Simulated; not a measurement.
# Mo2Se4, r2SCAN: a self-consistent calculation at fixed positions

Program: an electronic-structure code (development build), plane waves with its own PAW datasets. The cell is a known structure type with other elements put in, at an estimated volume. It was generated, and needn't be a real material.

## Input

Lengths are in Å, energies in eV and positions fractional. Keys for the starting density, mixing and convergence are left out.

```yaml
crystal:
  lattice:
    - [0.0, 5.2936571, 0.0]
    - [4.64812987, -2.64682806, 0.0]
    - [0.0, 0.0, -5.24829862]
  atoms:
    - { symbol: Mo, position: [0.22, 0.0, 0.75] }
    - { symbol: Mo, position: [0.78, 0.0, 0.25] }
    - { symbol: Se, position: [0.887, 0.334, 0.75] }
    - { symbol: Se, position: [0.113, 0.666, 0.25] }
    - { symbol: Se, position: [0.447, 0.334, 0.25] }
    - { symbol: Se, position: [0.553, 0.666, 0.75] }
kpoints:
  mp_grid: { grid: [4, 4, 4], shift: [0.0, 0.0, 0.0] }
magnetization:
  spin_polarized: false
scf:
  occupations: { method: fermi_dirac }
  lower_state_search: "off"
hamiltonian:
  pseudopotentials: { kind: paw }
  xc: r2scan
basis:
  ecutwfc: 500
```

## Result

- Free energy: -31843.9317 eV per cell, -5307.3220 eV per atom (its zero depends on the PAW datasets)
- Energy extrapolated to zero smearing: -31843.8363 eV per cell
- Valence electrons: 92
- k-points at the start of the run: 21
- Spin: not polarised

Electrons near each atom are the smooth valence density's integral over a sphere (radii in Å: Mo 1.40, Se 1.40). The spheres may overlap, only waves up to 11 Å⁻¹ are summed, and the values aren't ionic charges.

| Atom | Electrons |
|---|---|
| Mo 1 | 12.06 |
| Mo 2 | 12.06 |
| Se 3 | 14.83 |
| Se 4 | 14.83 |
| Se 5 | 14.83 |
| Se 6 | 14.83 |

Long-wave Fourier components of the smooth valence density, as the integral over the cell of the density times exp(-iG·r), in electrons:

| h k l | d, Å | Re | Im |
|---|---|---|---|
| 0 1 0 | 4.648 | -5.74 | 0.00 |
| 1 0 0 | 4.600 | -1.01 | 0.00 |
| 1 -1 0 | 4.600 | -1.01 | 0.00 |
| 1 0 1 | 3.459 | -6.03 | 0.00 |
| 1 0 -1 | 3.459 | 6.03 | 0.00 |
| 1 -1 1 | 3.459 | -6.03 | 0.00 |
| 1 -1 -1 | 3.459 | 6.03 | 0.00 |
| 1 -2 0 | 2.674 | 10.0 | 0.00 |
| 1 1 0 | 2.674 | 10.0 | 0.00 |
| 2 -1 0 | 2.647 | -49.1 | 0.00 |
| 0 0 2 | 2.624 | -52.4 | 0.00 |
| 1 -2 1 | 2.383 | 47.2 | 0.00 |
| 1 -2 -1 | 2.383 | -47.2 | 0.00 |
| 1 1 1 | 2.383 | 47.2 | 0.00 |

This state isn't known to be the ground state.
